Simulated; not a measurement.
# BCu, r2SCAN: a self-consistent calculation at fixed positions

Program: an electronic-structure code (development build), plane waves with its own PAW datasets. The cell is a known structure type with other elements put in, then strained and with its atoms displaced. It was generated, and needn't be a real material.

## Input

Lengths are in Å, energies in eV and positions fractional. Keys for the starting density, mixing and convergence are left out.

```yaml
crystal:
  lattice:
    - [0.007196, 2.137137, 2.133617]
    - [2.147622, -0.002915, 2.143728]
    - [2.145047, 2.144672, -0.000339]
  atoms:
    - { symbol: B, position: [0.05334, 0.979758, 0.064723] }
    - { symbol: Cu, position: [0.267586, 0.262625, 0.267788] }
kpoints:
  mp_grid: { grid: [7, 7, 7], shift: [0.0, 0.5, 0.0] }
magnetization:
  spin_polarized: false
scf:
  occupations: { method: fermi_dirac }
  lower_state_search: "off"
hamiltonian:
  pseudopotentials: { kind: paw }
  xc: r2scan
basis:
  ecutwfc: 500
```

## Result

- Free energy: -6784.5536 eV per cell, -3392.2768 eV per atom (its zero depends on the PAW datasets)
- Energy extrapolated to zero smearing: -6784.5415 eV per cell
- Valence electrons: 22
- k-points at the start of the run: 172
- Spin: not polarised

Electrons near each atom are the smooth valence density's integral over a sphere (radii in Å: B 1.15, Cu 1.40). The spheres may overlap, only waves up to 11 Å⁻¹ are summed, and the values aren't ionic charges.

| Atom | Electrons |
|---|---|
| B 1 | 3.49 |
| Cu 2 | 19.69 |

Long-wave Fourier components of the smooth valence density, as its integral over the cell times exp(-iG·r), in electrons:

| h k l | d, Å | Re | Im |
|---|---|---|---|
| 0 1 0 | 2.479 | -0.11 | -12.9 |
| 0 0 1 | 2.475 | -0.56 | -13.4 |
| 1 1 1 | 2.474 | 4.63 | 11.9 |
| 1 0 0 | 2.463 | -0.53 | -13.3 |
| 0 1 1 | 2.143 | -11.1 | 2.08 |
| 1 0 1 | 2.142 | -11.2 | 2.17 |
| 1 1 0 | 2.139 | -11.1 | 2.11 |
| 0 1 -1 | 1.517 | 8.70 | 0.34 |
| 1 2 1 | 1.517 | 8.04 | -3.23 |
| 1 1 2 | 1.517 | 7.93 | -3.54 |
| 1 -1 0 | 1.513 | 8.67 | -0.31 |
| 1 0 -1 | 1.510 | 8.70 | 0.02 |
| 2 1 1 | 1.510 | 7.90 | -3.50 |
| 1 2 2 | 1.294 | -3.38 | -6.09 |

This state isn't known to be the ground state.
